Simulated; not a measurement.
# Er2NdGe2, PBE: a self-consistent calculation at fixed positions

Program: an electronic-structure code (development build), plane waves with its own PAW datasets. The cell is a known structure type with other elements put in, then strained and with its atoms displaced. It was generated, and needn't be a real material.

## Input

Lengths are in Å, energies in eV and positions fractional. Keys for the starting density, mixing and convergence are left out.

```yaml
crystal:
  lattice:
    - [-0.008644, 4.619371, -0.011712]
    - [4.494913, -0.008644, -0.047581]
    - [2.299122, 2.319145, -5.181805]
  atoms:
    - { symbol: Er, position: [0.748841, 0.246894, 0.510605] }
    - { symbol: Er, position: [0.233619, 0.750722, 0.505787] }
    - { symbol: Nd, position: [0.004626, 0.002727, 0.99682] }
    - { symbol: Ge, position: [0.378604, 0.385517, 0.2238] }
    - { symbol: Ge, position: [0.632521, 0.60425, 0.744705] }
kpoints:
  mp_grid: { grid: [4, 5, 4], shift: [0.5, 0.5, 0.0] }
magnetization:
  spin_polarized: false
scf:
  occupations: { method: fermi_dirac }
  lower_state_search: "off"
hamiltonian:
  pseudopotentials: { kind: paw }
  xc: pbe
basis:
  ecutwfc: 420
```

## Result

- Free energy: -40091.9317 eV per cell, -8018.3863 eV per atom (its zero depends on the PAW datasets)
- Energy extrapolated to zero smearing: -40091.2105 eV per cell
- Valence electrons: 86
- k-points at the start of the run: 40
- Spin: not polarised

Electrons near each atom are the smooth valence density's integral over a sphere (radii in Å: Er 1.40, Nd 1.40, Ge 1.40). The spheres may overlap, only waves up to 11 Å⁻¹ are summed, and the values aren't ionic charges.

| Atom | Electrons |
|---|---|
| Er 1 | 20.45 |
| Er 2 | 20.44 |
| Nd 3 | 11.51 |
| Ge 4 | 13.26 |
| Ge 5 | 13.46 |

Long-wave Fourier components of the smooth valence density, as its integral over the cell times exp(-iG·r), in electrons:

| h k l | d, Å | Re | Im |
|---|---|---|---|
| 0 0 1 | 5.151 | -25.4 | 2.30 |
| 1 0 1 | 4.223 | -10.4 | -1.21 |
| 1 0 0 | 4.207 | -5.09 | 0.39 |
| 0 1 1 | 4.152 | -6.19 | -2.03 |
| 0 1 0 | 4.087 | -8.08 | -0.72 |
| 1 -1 0 | 3.227 | -3.15 | -2.90 |
| 1 1 1 | 3.215 | -3.13 | 1.42 |
| 1 0 2 | 2.763 | 19.0 | 1.76 |
| 0 1 2 | 2.757 | 17.7 | 3.11 |
| 1 1 2 | 2.751 | 33.9 | -0.97 |
| 1 -1 -1 | 2.749 | 32.2 | 2.66 |
| 1 0 -1 | 2.749 | 17.2 | -2.04 |
| 1 -1 1 | 2.721 | 36.0 | 0.08 |
| 1 1 0 | 2.704 | 34.1 | 1.40 |

This state isn't known to be the ground state.
